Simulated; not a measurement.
# Er2Bi6, PBE with spin-orbit coupling: a self-consistent calculation at fixed positions

Program: an electronic-structure code (development build), plane waves with its own PAW datasets. The cell is a known structure type with other elements put in, at an estimated volume. It was generated, and needn't be a real material.

## Input

Lengths are in Å, energies in eV and positions fractional. Keys for the starting density, mixing and convergence are left out.

```yaml
crystal:
  lattice:
    - [4.75750388, 0.0, 0.0]
    - [0.0, 4.75750388, 0.0]
    - [0.0, 0.0, 9.51500777]
  atoms:
    - { symbol: Er, position: [0.0, 0.0, 0.0], spin: 3, spin_axis: [0.0, 0.0, 1.0] }
    - { symbol: Er, position: [0.0, 0.0, 0.5], spin: 3, spin_axis: [0.0, 0.0, 1.0] }
    - { symbol: Bi, position: [0.0, 0.5, 0.25] }
    - { symbol: Bi, position: [0.0, 0.5, 0.75] }
    - { symbol: Bi, position: [0.5, 0.0, 0.25] }
    - { symbol: Bi, position: [0.5, 0.0, 0.75] }
    - { symbol: Bi, position: [0.5, 0.5, 0.0] }
    - { symbol: Bi, position: [0.5, 0.5, 0.5] }
kpoints:
  mp_grid: { grid: [4, 4, 2], shift: [0.0, 0.0, 0.0] }
magnetization:
  noncollinear: true
  spin_orbit: true
scf:
  occupations: { method: fermi_dirac }
hamiltonian:
  pseudopotentials: { kind: paw_fr }
  xc: pbe
basis:
  ecutwfc: 420
```

## Result

- Free energy: -98835.7065 eV per cell, -12354.4633 eV per atom (its zero depends on the PAW datasets)
- Energy extrapolated to zero smearing: -98835.5323 eV per cell
- Valence electrons: 134
- k-points at the start of the run: 32 (the crystal's symmetry wasn't imposed)
- Spin: spinor wavefunctions
- Total spin moment of the cell: about (0.0, 0.0, 4.1) μB

Electrons near each atom are the smooth valence density's integral over a sphere (radii in Å: Er 1.40, Bi 1.40). The spheres may overlap, only waves up to 11 Å⁻¹ are summed, and the values aren't ionic charges. The spin moments are the program's own, under a smooth weight round each atom that overlaps its neighbours', so an atom can show some of a neighbour's spin and they needn't add up to the total.

| Atom | Electrons | Spin moment (x, y, z), μB |
|---|---|---|
| Er 1 | 19.94 | 0.00, 0.00, 1.98 |
| Er 2 | 19.94 | 0.00, 0.00, 1.98 |
| Bi 3 | 12.96 | 0.00, 0.00, 0.00 |
| Bi 4 | 12.96 | 0.00, 0.00, 0.00 |
| Bi 5 | 12.96 | 0.00, 0.00, 0.00 |
| Bi 6 | 12.96 | 0.00, 0.00, 0.00 |
| Bi 7 | 12.96 | 0.00, 0.00, 0.00 |
| Bi 8 | 12.96 | 0.00, 0.00, 0.00 |

Long-wave Fourier components of the smooth valence density, as its integral over the cell times exp(-iG·r), in electrons:

| h k l | d, Å | Re | Im |
|---|---|---|---|
| 0 0 2 | 4.758 | 13.5 | 0.00 |
| 0 1 0 | 4.758 | 13.5 | 0.00 |
| 1 0 0 | 4.758 | 13.5 | 0.00 |
| 0 1 2 | 3.364 | 13.2 | 0.00 |
| 0 1 -2 | 3.364 | 13.2 | 0.00 |
| 1 0 2 | 3.364 | 13.2 | 0.00 |
| 1 0 -2 | 3.364 | 13.2 | 0.00 |
| 1 1 0 | 3.364 | 13.1 | 0.00 |
| 1 -1 0 | 3.364 | 13.1 | 0.00 |
| 1 1 2 | 2.747 | 70.1 | 0.00 |
| 1 1 -2 | 2.747 | 70.1 | 0.00 |
| 1 -1 2 | 2.747 | 70.1 | 0.00 |
| 1 -1 -2 | 2.747 | 70.1 | 0.00 |
| 0 0 4 | 2.379 | 59.5 | 0.00 |

This state isn't known to be the ground state. An open f shell has many self-consistent states, and a run often ends in a higher one.
